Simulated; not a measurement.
# Sr3Sb4Li4, a composed functional: a self-consistent calculation at fixed positions

Program: an electronic-structure code (development build), plane waves with its own PAW datasets. The cell matches entry 7222859 of the Crystallography Open Database, at 1.028 times its volume per atom.

## Input

Lengths are in Å, energies in eV and positions fractional. Keys for the starting density, mixing and convergence are left out.

```yaml
crystal:
  lattice:
    - [0.0, 4.925384, 0.0]
    - [0.0, 0.0, 7.569751]
    - [7.993657, 2.462692, -3.784875]
  atoms:
    - { symbol: Sr, position: [0.5, 0.0, 0.0] }
    - { symbol: Sb, position: [0.0, 0.312, 0.0] }
    - { symbol: Sb, position: [0.0, 0.688, 0.0] }
    - { symbol: Sb, position: [0.288, 0.212, 0.424] }
    - { symbol: Sb, position: [0.712, 0.788, 0.576] }
    - { symbol: Sr, position: [0.369, 0.631, 0.262] }
    - { symbol: Sr, position: [0.631, 0.369, 0.738] }
    - { symbol: Li, position: [0.82, 0.37, 0.36] }
    - { symbol: Li, position: [0.18, 0.01, 0.64] }
    - { symbol: Li, position: [0.82, 0.99, 0.36] }
    - { symbol: Li, position: [0.18, 0.63, 0.64] }
kpoints:
  mp_grid: { grid: [4, 3, 3], shift: [0.5, 0.0, 0.5] }
magnetization:
  spin_polarized: false
scf:
  occupations: { method: fermi_dirac, width: 0.0711 }
  lower_state_search: "off"
hamiltonian:
  pseudopotentials: { kind: paw }
  xc:
    exchange: { pbe: { weight: 1.0, kappa: 0.673, mu: 0.1006 } }
    correlation: lda
basis:
  ecutwfc: 420
```

## Result

- Free energy: -37103.0826 eV per cell, -3373.0075 eV per atom (its zero depends on the PAW datasets)
- Energy extrapolated to zero smearing: -37103.0788 eV per cell
- Valence electrons: 102
- k-points at the start of the run: 12
- Spin: not polarised

Electrons near each atom are the smooth valence density's integral over a sphere (radii in Å: Sr 1.40, Sb 1.40, Li 1.40). The spheres may overlap, only waves up to 11 Å⁻¹ are summed, and the values aren't ionic charges.

| Atom | Electrons |
|---|---|
| Sr 1 | 8.01 |
| Sb 2 | 13.22 |
| Sb 3 | 13.22 |
| Sb 4 | 13.23 |
| Sb 5 | 13.23 |
| Sr 6 | 8.00 |
| Sr 7 | 8.00 |
| Li 8 | 2.61 |
| Li 9 | 2.61 |
| Li 10 | 2.61 |
| Li 11 | 2.61 |

Long-wave Fourier components of the smooth valence density, as its integral over the cell times exp(-iG·r), in electrons:

| h k l | d, Å | Re | Im |
|---|---|---|---|
| 0 0 1 | 7.994 | 3.38 | 0.00 |
| 0 1 -1 | 6.842 | -5.14 | 0.00 |
| 0 1 0 | 6.842 | -5.14 | 0.00 |
| 1 0 0 | 4.707 | 5.79 | 0.00 |
| 1 0 1 | 4.707 | 5.79 | 0.00 |
| 0 1 1 | 4.358 | -10.4 | 0.00 |
| 0 1 -2 | 4.358 | -10.4 | 0.00 |
| 1 1 0 | 4.128 | -21.6 | 0.00 |
| 1 -1 1 | 4.128 | -21.6 | 0.00 |
| 0 0 2 | 3.997 | 26.9 | 0.00 |
| 0 2 -1 | 3.785 | 17.3 | 0.00 |
| 1 1 -1 | 3.668 | 2.19 | 0.00 |
| 1 -1 2 | 3.668 | 2.19 | 0.00 |
| 1 1 1 | 3.668 | 2.19 | 0.00 |

This state isn't known to be the ground state.
